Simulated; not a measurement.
# Ta4Te8Ni4, r2SCAN: a self-consistent calculation at fixed positions

Program: an electronic-structure code (development build), plane waves with its own PAW datasets. The cell is a known structure type with other elements put in, at an estimated volume. It was generated, and needn't be a real material.

## Input

Lengths are in Å, energies in eV and positions fractional. Keys for the starting density, mixing and convergence are left out.

```yaml
crystal:
  lattice:
    - [8.220273, 0.0, 0.0]
    - [0.0, 6.317059, 0.0]
    - [-3.542278, 0.0, 7.015859]
  atoms:
    - { symbol: Ta, position: [0.4904, 0.4846, 0.1994] }
    - { symbol: Ta, position: [0.5096, 0.9846, 0.3006] }
    - { symbol: Ta, position: [0.5096, 0.5154, 0.8006] }
    - { symbol: Ta, position: [0.4904, 0.0154, 0.6994] }
    - { symbol: Te, position: [0.1804, 0.7501, 0.091] }
    - { symbol: Te, position: [0.8196, 0.2501, 0.409] }
    - { symbol: Te, position: [0.8196, 0.2499, 0.909] }
    - { symbol: Te, position: [0.1804, 0.7499, 0.591] }
    - { symbol: Te, position: [0.7276, 0.7431, 0.6378] }
    - { symbol: Te, position: [0.2724, 0.2431, 0.8622] }
    - { symbol: Te, position: [0.2724, 0.2569, 0.3622] }
    - { symbol: Te, position: [0.7276, 0.7569, 0.1378] }
    - { symbol: Ni, position: [0.3985, 0.6526, 0.4442] }
    - { symbol: Ni, position: [0.6015, 0.1526, 0.0558] }
    - { symbol: Ni, position: [0.6015, 0.3474, 0.5558] }
    - { symbol: Ni, position: [0.3985, 0.8474, 0.9442] }
kpoints:
  mp_grid: { grid: [3, 3, 3], shift: [0.5, 0.0, 0.5] }
magnetization:
  spin_polarized: false
scf:
  occupations: { method: fermi_dirac }
  lower_state_search: "off"
hamiltonian:
  pseudopotentials: { kind: paw }
  xc: r2scan
basis:
  ecutwfc: 500
```

## Result

- Free energy: -119123.3103 eV per cell, -7445.2069 eV per atom (its zero depends on the PAW datasets)
- Energy extrapolated to zero smearing: -119123.1689 eV per cell
- Valence electrons: 252
- k-points at the start of the run: 10
- Spin: not polarised

Electrons near each atom are the smooth valence density's integral over a sphere (radii in Å: Ta 1.40, Te 1.40, Ni 1.38). The spheres may overlap, only waves up to 11 Å⁻¹ are summed, and the values aren't ionic charges.

| Atom | Electrons |
|---|---|
| Ta 1 | 11.17 |
| Ta 2 | 11.17 |
| Ta 3 | 11.17 |
| Ta 4 | 11.17 |
| Te 5 | 14.22 |
| Te 6 | 14.22 |
| Te 7 | 14.22 |
| Te 8 | 14.22 |
| Te 9 | 14.24 |
| Te 10 | 14.24 |
| Te 11 | 14.24 |
| Te 12 | 14.24 |
| Ni 13 | 18.09 |
| Ni 14 | 18.09 |
| Ni 15 | 18.09 |
| Ni 16 | 18.09 |

Long-wave Fourier components of the smooth valence density, as its integral over the cell times exp(-iG·r), in electrons:

| h k l | d, Å | Re | Im |
|---|---|---|---|
| 1 0 0 | 7.338 | -84.1 | 0.00 |
| 1 1 0 | 4.787 | 26.8 | 0.00 |
| 1 -1 0 | 4.787 | -26.8 | 0.00 |
| 0 1 1 | 4.694 | 23.8 | 0.00 |
| 0 1 -1 | 4.694 | 23.8 | 0.00 |
| 1 1 -1 | 4.641 | -27.1 | 0.00 |
| 1 -1 -1 | 4.641 | -27.1 | 0.00 |
| 1 0 -2 | 3.928 | -30.0 | 0.00 |
| 2 0 0 | 3.669 | -20.9 | 0.00 |
| 0 0 2 | 3.508 | 30.8 | 0.00 |
| 1 1 1 | 3.504 | -5.98 | 0.00 |
| 1 -1 1 | 3.504 | -5.98 | 0.00 |
| 2 1 -1 | 3.437 | 13.4 | 0.00 |
| 2 -1 -1 | 3.437 | 13.4 | 0.00 |

This state isn't known to be the ground state.
